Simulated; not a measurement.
# Ag4I4, a composed functional: a self-consistent calculation at fixed positions

Program: an electronic-structure code (development build), plane waves with its own PAW datasets. The cell is strained, with displaced atoms. It was generated, and needn't be a real material.

## Input

Lengths are in Å, energies in eV and positions fractional. Keys for the starting density, mixing and convergence are left out.

```yaml
crystal:
  lattice:
    - [-6.695118, 0.03054, -0.008971]
    - [0.008971, -0.003086, 6.628148]
    - [3.321504, 6.683407, 3.315473]
  atoms:
    - { symbol: Ag, position: [0.893015, 0.12496, 0.241686] }
    - { symbol: Ag, position: [0.380852, 0.660917, 0.271264] }
    - { symbol: Ag, position: [0.639956, 0.881593, 0.739088] }
    - { symbol: Ag, position: [0.107524, 0.337456, 0.764001] }
    - { symbol: I, position: [0.007844, 0.972512, 0.017658] }
    - { symbol: I, position: [0.461393, 0.465335, 0.984802] }
    - { symbol: I, position: [0.741371, 0.727211, 0.510273] }
    - { symbol: I, position: [0.231422, 0.235115, 0.502349] }
kpoints:
  mp_grid: { grid: [3, 3, 3], shift: [0.0, 0.0, 0.0] }
magnetization:
  spin_polarized: false
scf:
  occupations: { method: tetrahedron }
  lower_state_search: "off"
hamiltonian:
  pseudopotentials: { kind: paw }
  xc: { exchange: rpbe, correlation: lyp }
basis:
  ecutwfc: 420
```

## Result

- Free energy: -60456.3303 eV per cell, -7557.0413 eV per atom (its zero depends on the PAW datasets)
- Valence electrons: 144
- k-points at the start of the run: 14
- Spin: not polarised

Electrons near each atom are the smooth valence density's integral over a sphere (radii in Å: Ag 1.40, I 1.40). The spheres may overlap, only waves up to 11 Å⁻¹ are summed, and the values aren't ionic charges.

| Atom | Electrons |
|---|---|
| Ag 1 | 17.95 |
| Ag 2 | 18.01 |
| Ag 3 | 17.92 |
| Ag 4 | 18.02 |
| I 5 | 15.17 |
| I 6 | 15.11 |
| I 7 | 15.16 |
| I 8 | 15.12 |

Long-wave Fourier components of the smooth valence density, as its integral over the cell times exp(-iG·r), in electrons:

| h k l | d, Å | Re | Im |
|---|---|---|---|
| 0 0 1 | 6.700 | -1.17 | 1.04 |
| 1 0 0 | 6.011 | 4.51 | -2.74 |
| 1 0 -1 | 5.967 | 7.46 | -2.45 |
| 0 1 0 | 5.943 | 5.92 | -1.37 |
| 0 1 1 | 5.939 | 5.99 | -7.64 |
| 1 -1 -1 | 4.717 | 0.82 | -7.57 |
| 1 1 0 | 4.704 | -0.50 | -6.95 |
| 1 -1 0 | 3.870 | 49.9 | 55.0 |
| 1 1 1 | 3.860 | 42.7 | -46.4 |
| 1 -1 -2 | 3.844 | 49.5 | -57.2 |
| 1 1 -1 | 3.839 | 47.7 | 69.5 |
| 1 0 1 | 3.731 | -0.08 | -4.44 |
| 0 1 -1 | 3.706 | -3.51 | -2.31 |
| 0 1 2 | 3.703 | -5.11 | -10.3 |

This state isn't known to be the ground state.
